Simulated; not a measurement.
# OsSr2H6, a composed functional: a self-consistent calculation at fixed positions

Program: an electronic-structure code (development build), plane waves with its own PAW datasets. The cell is a known structure type with other elements put in, at an estimated volume. It was generated, and needn't be a real material.

## Input

Lengths are in Å, energies in eV and positions fractional. Keys for the starting density, mixing and convergence are left out.

```yaml
crystal:
  lattice:
    - [0.0, 3.773038, 3.773038]
    - [3.773038, 0.0, 3.773038]
    - [3.773038, 3.773038, 0.0]
  atoms:
    - { symbol: Os, position: [0.0, 0.0, 0.0] }
    - { symbol: Sr, position: [0.25, 0.25, 0.25] }
    - { symbol: Sr, position: [0.75, 0.75, 0.75] }
    - { symbol: H, position: [0.777, 0.223, 0.223] }
    - { symbol: H, position: [0.223, 0.777, 0.223] }
    - { symbol: H, position: [0.223, 0.777, 0.777] }
    - { symbol: H, position: [0.777, 0.223, 0.777] }
    - { symbol: H, position: [0.223, 0.223, 0.777] }
    - { symbol: H, position: [0.777, 0.777, 0.223] }
kpoints:
  mp_grid: { grid: [3, 3, 3], shift: [0, 0, 0] }
magnetization:
  spin_polarized: false
scf:
  occupations: { method: fermi_dirac, width: 0.0159 }
hamiltonian:
  pseudopotentials: { kind: paw }
  xc:
    exchange: hjs_pbesol
    correlation: pbesol
    exx: { coeff: 0.303, omega: 0.209 }
basis:
  ecutwfc: 420
```

## Result

The hybrid ran on the mesh above. Its free energy and density were then corrected to a 4×4×4 mesh, by adding the change that a PBEsol run showed between the two meshes.

- Free energy: -18421.2759 eV per cell, -2046.8084 eV per atom (its zero depends on the PAW datasets)
- Valence electrons: 42
- k-points at the start of the run: 4
- Spin: not polarised

Electrons near each atom are the smooth valence density's integral over a sphere (radii in Å: Os 1.40, Sr 1.40, H 0.66). The spheres may overlap, only waves up to 11 Å⁻¹ are summed, and the values aren't ionic charges.

| Atom | Electrons |
|---|---|
| Os 1 | 15.53 |
| Sr 2 | 8.04 |
| Sr 3 | 8.04 |
| H 4 | 0.72 |
| H 5 | 0.72 |
| H 6 | 0.72 |
| H 7 | 0.72 |
| H 8 | 0.72 |
| H 9 | 0.72 |

Long-wave Fourier components of the smooth valence density, as its integral over the cell times exp(-iG·r), in electrons:

| h k l | d, Å | Re | Im |
|---|---|---|---|
| 0 0 1 | 4.357 | 13.1 | 0.00 |
| 0 1 0 | 4.357 | 13.1 | 0.00 |
| 1 0 0 | 4.357 | 13.1 | 0.00 |
| 1 1 1 | 4.357 | 13.1 | 0.00 |
| 0 1 1 | 3.773 | 1.17 | 0.00 |
| 1 0 1 | 3.773 | 1.17 | 0.00 |
| 1 1 0 | 3.773 | 1.17 | 0.00 |
| 0 1 -1 | 2.668 | 14.7 | 0.00 |
| 1 0 -1 | 2.668 | 14.7 | 0.00 |
| 1 1 2 | 2.668 | 14.7 | 0.00 |
| 1 2 1 | 2.668 | 14.7 | 0.00 |
| 1 -1 0 | 2.668 | 14.7 | 0.00 |
| 2 1 1 | 2.668 | 14.7 | 0.00 |
| 0 1 2 | 2.275 | 6.00 | 0.00 |

This state isn't known to be the ground state.
